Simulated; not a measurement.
# Se4I4Tl4, PBE: a self-consistent calculation at fixed positions

Program: an electronic-structure code (development build), plane waves with its own PAW datasets. The cell is a known structure type with other elements put in, then strained and with its atoms displaced. It was generated, and needn't be a real material.

## Input

Lengths are in Å, energies in eV and positions fractional. Keys for the starting density, mixing and convergence are left out.

```yaml
crystal:
  lattice:
    - [8.055141, 0.019677, 0.053724]
    - [0.012207, 4.926486, -0.0212]
    - [0.062451, -0.039726, 9.302158]
  atoms:
    - { symbol: Se, position: [0.331234, 0.270987, 0.085974] }
    - { symbol: Se, position: [0.138076, 0.771271, 0.610865] }
    - { symbol: Se, position: [0.776563, 0.202672, 0.396292] }
    - { symbol: Se, position: [0.664779, 0.765872, 0.873309] }
    - { symbol: I, position: [0.658962, 0.282211, 0.10881] }
    - { symbol: I, position: [0.832213, 0.741958, 0.564574] }
    - { symbol: I, position: [0.163607, 0.283898, 0.412527] }
    - { symbol: I, position: [0.360019, 0.754008, 0.952339] }
    - { symbol: Tl, position: [0.520561, 0.26313, 0.683701] }
    - { symbol: Tl, position: [0.97834, 0.749147, 0.19207] }
    - { symbol: Tl, position: [0.990868, 0.290392, 0.790591] }
    - { symbol: Tl, position: [0.493516, 0.71916, 0.330513] }
kpoints:
  mp_grid: { grid: [3, 4, 2], shift: [0.0, 0.5, 0.0] }
magnetization:
  spin_polarized: false
scf:
  occupations: { method: fermi_dirac }
  lower_state_search: "off"
hamiltonian:
  pseudopotentials: { kind: paw }
  xc: pbe
basis:
  ecutwfc: 420
```

## Result

- Free energy: -97701.3085 eV per cell, -8141.7757 eV per atom (its zero depends on the PAW datasets)
- Energy extrapolated to zero smearing: -97701.1906 eV per cell
- Valence electrons: 184
- k-points at the start of the run: 12
- Spin: not polarised

Electrons near each atom are the smooth valence density's integral over a sphere (radii in Å: Se 1.40, I 1.40, Tl 1.40). The spheres may overlap, only waves up to 11 Å⁻¹ are summed, and the values aren't ionic charges.

| Atom | Electrons |
|---|---|
| Se 1 | 14.93 |
| Se 2 | 14.92 |
| Se 3 | 14.87 |
| Se 4 | 14.91 |
| I 5 | 15.08 |
| I 6 | 15.09 |
| I 7 | 15.07 |
| I 8 | 15.07 |
| Tl 9 | 11.14 |
| Tl 10 | 11.14 |
| Tl 11 | 11.17 |
| Tl 12 | 11.16 |

Long-wave Fourier components of the smooth valence density, as its integral over the cell times exp(-iG·r), in electrons:

| h k l | d, Å | Re | Im |
|---|---|---|---|
| 0 0 1 | 9.301 | -4.15 | -2.98 |
| 1 0 0 | 8.055 | -5.38 | 7.75 |
| 1 0 1 | 6.130 | -33.3 | -2.59 |
| 1 0 -1 | 6.049 | -31.1 | -10.8 |
| 0 1 0 | 4.926 | -5.88 | 0.99 |
| 0 0 2 | 4.651 | 13.5 | -2.49 |
| 0 1 -1 | 4.369 | 18.4 | -2.24 |
| 0 1 1 | 4.338 | -24.6 | 2.06 |
| 1 1 0 | 4.212 | 0.60 | 8.90 |
| 1 -1 0 | 4.193 | 2.49 | -0.43 |
| 1 0 2 | 4.051 | -12.9 | -15.2 |
| 2 0 0 | 4.027 | -11.7 | -6.55 |
| 1 0 -2 | 4.004 | 2.53 | -2.77 |
| 1 -1 1 | 3.843 | -0.64 | 1.32 |

This state isn't known to be the ground state.
